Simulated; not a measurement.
# IHfO4Bi, r2SCAN: a self-consistent calculation at fixed positions

Program: an electronic-structure code (development build), plane waves with its own PAW datasets. The cell is a crystal's, with a point defect. It was generated, and needn't be a real material.

## Input

Lengths are in Å, energies in eV and positions fractional. Keys for the starting density, mixing and convergence are left out.

```yaml
crystal:
  lattice:
    - [3.851553, 0.005087, 0.002842]
    - [0.005087, 3.861949, 0.002273]
    - [0.006993, 0.005594, 9.518349]
  atoms:
    - { symbol: I, position: [0.021549, 0.012828, 0.483357] }
    - { symbol: Hf, position: [0.040961, 0.969507, 0.004432] }
    - { symbol: O, position: [0.518368, 0.025414, 0.858488] }
    - { symbol: O, position: [0.056119, 0.518545, 0.842232] }
    - { symbol: O, position: [0.472328, 0.011322, 0.159605] }
    - { symbol: O, position: [0.010533, 0.537478, 0.157651] }
    - { symbol: Bi, position: [0.518801, 0.494264, 0.278701] }
kpoints:
  mp_grid: { grid: [5, 5, 2], shift: [0.0, 0.0, 0.0] }
magnetization:
  spin_polarized: false
scf:
  occupations: { method: fermi_dirac }
  lower_state_search: "off"
hamiltonian:
  pseudopotentials: { kind: paw }
  xc: r2scan
basis:
  ecutwfc: 500
```

## Result

- Free energy: -37944.6742 eV per cell, -5420.6677 eV per atom (its zero depends on the PAW datasets)
- Energy extrapolated to zero smearing: -37944.6026 eV per cell
- Valence electrons: 82
- k-points at the start of the run: 26
- Spin: not polarised

Electrons near each atom are the smooth valence density's integral over a sphere (radii in Å: I 1.40, Hf 1.40, O 0.95, Bi 1.40). The spheres may overlap, only waves up to 11 Å⁻¹ are summed, and the values aren't ionic charges.

| Atom | Electrons |
|---|---|
| I 1 | 15.04 |
| Hf 2 | 23.53 |
| O 3 | 5.36 |
| O 4 | 5.32 |
| O 5 | 5.72 |
| O 6 | 5.72 |
| Bi 7 | 12.72 |

Long-wave Fourier components of the smooth valence density, as its integral over the cell times exp(-iG·r), in electrons:

| h k l | d, Å | Re | Im |
|---|---|---|---|
| 0 0 1 | 9.518 | 19.4 | -16.2 |
| 0 0 2 | 4.759 | 16.3 | 5.83 |
| 0 1 0 | 3.862 | 21.9 | 3.06 |
| 1 0 0 | 3.852 | 21.2 | -7.91 |
| 0 1 1 | 3.580 | 9.81 | 11.7 |
| 0 1 -1 | 3.577 | 8.82 | -1.90 |
| 1 0 1 | 3.572 | 8.90 | 2.51 |
| 1 0 -1 | 3.568 | 7.48 | -11.9 |
| 0 0 3 | 3.173 | -5.62 | 3.58 |
| 0 1 2 | 3.001 | 36.1 | 0.95 |
| 0 1 -2 | 2.997 | 33.4 | 3.84 |
| 1 0 2 | 2.996 | 32.6 | -7.84 |
| 1 0 -2 | 2.992 | 33.3 | -3.40 |
| 1 1 0 | 2.731 | 16.3 | 0.18 |

This state isn't known to be the ground state.
